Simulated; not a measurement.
# P3CuHf2, PBE: a self-consistent calculation at fixed positions

Program: an electronic-structure code (development build), plane waves with its own PAW datasets. The cell is a known structure type with other elements put in, then strained and with its atoms displaced. It was generated, and needn't be a real material.

## Input

Lengths are in Å, energies in eV and positions fractional. Keys for the starting density, mixing and convergence are left out.

```yaml
crystal:
  lattice:
    - [3.622719, -0.018262, -0.017452]
    - [-0.018262, 3.646756, 0.028467]
    - [-0.038247, 0.062389, 7.978766]
  atoms:
    - { symbol: P, position: [0.527858, 0.465926, 0.995746] }
    - { symbol: Cu, position: [0.009355, 0.953331, 0.988152] }
    - { symbol: Hf, position: [0.009934, 0.4918, 0.751528] }
    - { symbol: Hf, position: [0.498775, 0.00942, 0.263997] }
    - { symbol: P, position: [0.981725, 0.550139, 0.380405] }
    - { symbol: P, position: [0.564317, 0.990885, 0.613686] }
kpoints:
  mp_grid: { grid: [5, 5, 3], shift: [0.0, 0.0, 0.5] }
magnetization:
  spin_polarized: false
scf:
  occupations: { method: fermi_dirac }
  lower_state_search: "off"
hamiltonian:
  pseudopotentials: { kind: paw }
  xc: pbe
basis:
  ecutwfc: 420
```

## Result

- Free energy: -40338.8200 eV per cell, -6723.1367 eV per atom (its zero depends on the PAW datasets)
- Energy extrapolated to zero smearing: -40338.7750 eV per cell
- Valence electrons: 86
- k-points at the start of the run: 38
- Spin: not polarised

Electrons near each atom are the smooth valence density's integral over a sphere (radii in Å: P 1.39, Cu 1.40, Hf 1.40). The spheres may overlap, only waves up to 11 Å⁻¹ are summed, and the values aren't ionic charges.

| Atom | Electrons |
|---|---|
| P 1 | 4.73 |
| Cu 2 | 18.72 |
| Hf 3 | 24.03 |
| Hf 4 | 23.94 |
| P 5 | 4.54 |
| P 6 | 4.50 |

Long-wave Fourier components of the smooth valence density, as its integral over the cell times exp(-iG·r), in electrons:

| h k l | d, Å | Re | Im |
|---|---|---|---|
| 0 0 1 | 7.978 | 14.1 | 1.46 |
| 0 0 2 | 3.989 | -20.8 | 6.55 |
| 0 1 0 | 3.646 | 12.6 | 2.79 |
| 1 0 0 | 3.623 | 13.3 | -0.53 |
| 0 1 1 | 3.336 | 10.3 | -29.6 |
| 1 0 -1 | 3.310 | 14.0 | -36.3 |
| 0 1 -1 | 3.297 | 10.4 | 36.2 |
| 1 0 1 | 3.287 | 15.3 | 33.5 |
| 0 1 2 | 2.712 | 11.3 | 7.16 |
| 1 0 -2 | 2.694 | 11.4 | -1.50 |
| 0 1 -2 | 2.671 | 12.9 | 3.59 |
| 1 0 2 | 2.669 | 12.5 | 2.59 |
| 0 0 3 | 2.659 | 19.9 | 2.70 |
| 1 -1 0 | 2.583 | -19.3 | -4.37 |

This state isn't known to be the ground state.
